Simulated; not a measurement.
# Si2Fe2Nd, a composed functional: a self-consistent calculation at fixed positions

Program: an electronic-structure code (development build), plane waves with its own PAW datasets. The cell is a known structure type with other elements put in, at an estimated volume. It was generated, and needn't be a real material.

## Input

Lengths are in Å, energies in eV and positions fractional. Keys for the starting density, mixing and convergence are left out.

```yaml
crystal:
  lattice:
    - [0.0, 4.052063, 0.0]
    - [4.052063, 0.0, 0.0]
    - [2.026032, 2.026032, -4.807002]
  atoms:
    - { symbol: Si, position: [0.375, 0.375, 0.25] }
    - { symbol: Si, position: [0.625, 0.625, 0.75] }
    - { symbol: Fe, position: [0.75, 0.25, 0.5] }
    - { symbol: Fe, position: [0.25, 0.75, 0.5] }
    - { symbol: Nd, position: [0.0, 0.0, 0.0] }
kpoints:
  mp_grid: { grid: [5, 5, 4], shift: [0.0, 0.0, 0.0] }
magnetization:
  spin_polarized: false
scf:
  occupations: { method: methfessel_paxton, width: 0.2794 }
  lower_state_search: "off"
hamiltonian:
  pseudopotentials: { kind: paw }
  xc: { exchange: { rpw86: 0.24, b88: 0.76 }, correlation: pbe }
basis:
  ecutwfc: 420
```

## Result

- Free energy: -17632.3661 eV per cell, -3526.4732 eV per atom (its zero depends on the PAW datasets)
- Energy extrapolated to zero smearing: -17632.3707 eV per cell
- Valence electrons: 54
- k-points at the start of the run: 33
- Spin: not polarised

Electrons near each atom are the smooth valence density's integral over a sphere (radii in Å: Si 1.40, Fe 1.40, Nd 1.40). The spheres may overlap, only waves up to 11 Å⁻¹ are summed, and the values aren't ionic charges.

| Atom | Electrons |
|---|---|
| Si 1 | 3.78 |
| Si 2 | 3.78 |
| Fe 3 | 15.96 |
| Fe 4 | 15.96 |
| Nd 5 | 11.57 |

Long-wave Fourier components of the smooth valence density, as its integral over the cell times exp(-iG·r), in electrons:

| h k l | d, Å | Re | Im |
|---|---|---|---|
| 0 0 1 | 4.807 | -17.8 | 0.00 |
| 0 1 1 | 3.734 | 5.78 | 0.00 |
| 1 0 1 | 3.734 | 5.78 | 0.00 |
| 0 1 0 | 3.734 | 5.78 | 0.00 |
| 1 0 0 | 3.734 | 5.78 | 0.00 |
| 1 1 1 | 2.865 | -14.3 | 0.00 |
| 1 -1 0 | 2.865 | -14.3 | 0.00 |
| 0 1 2 | 2.514 | 5.82 | 0.00 |
| 0 1 -1 | 2.514 | 5.82 | 0.00 |
| 1 0 2 | 2.514 | 5.82 | 0.00 |
| 1 0 -1 | 2.514 | 5.82 | 0.00 |
| 1 1 0 | 2.461 | 24.8 | 0.00 |
| 1 1 2 | 2.461 | 24.8 | 0.00 |
| 1 -1 1 | 2.461 | 24.8 | 0.00 |

This state isn't known to be the ground state.
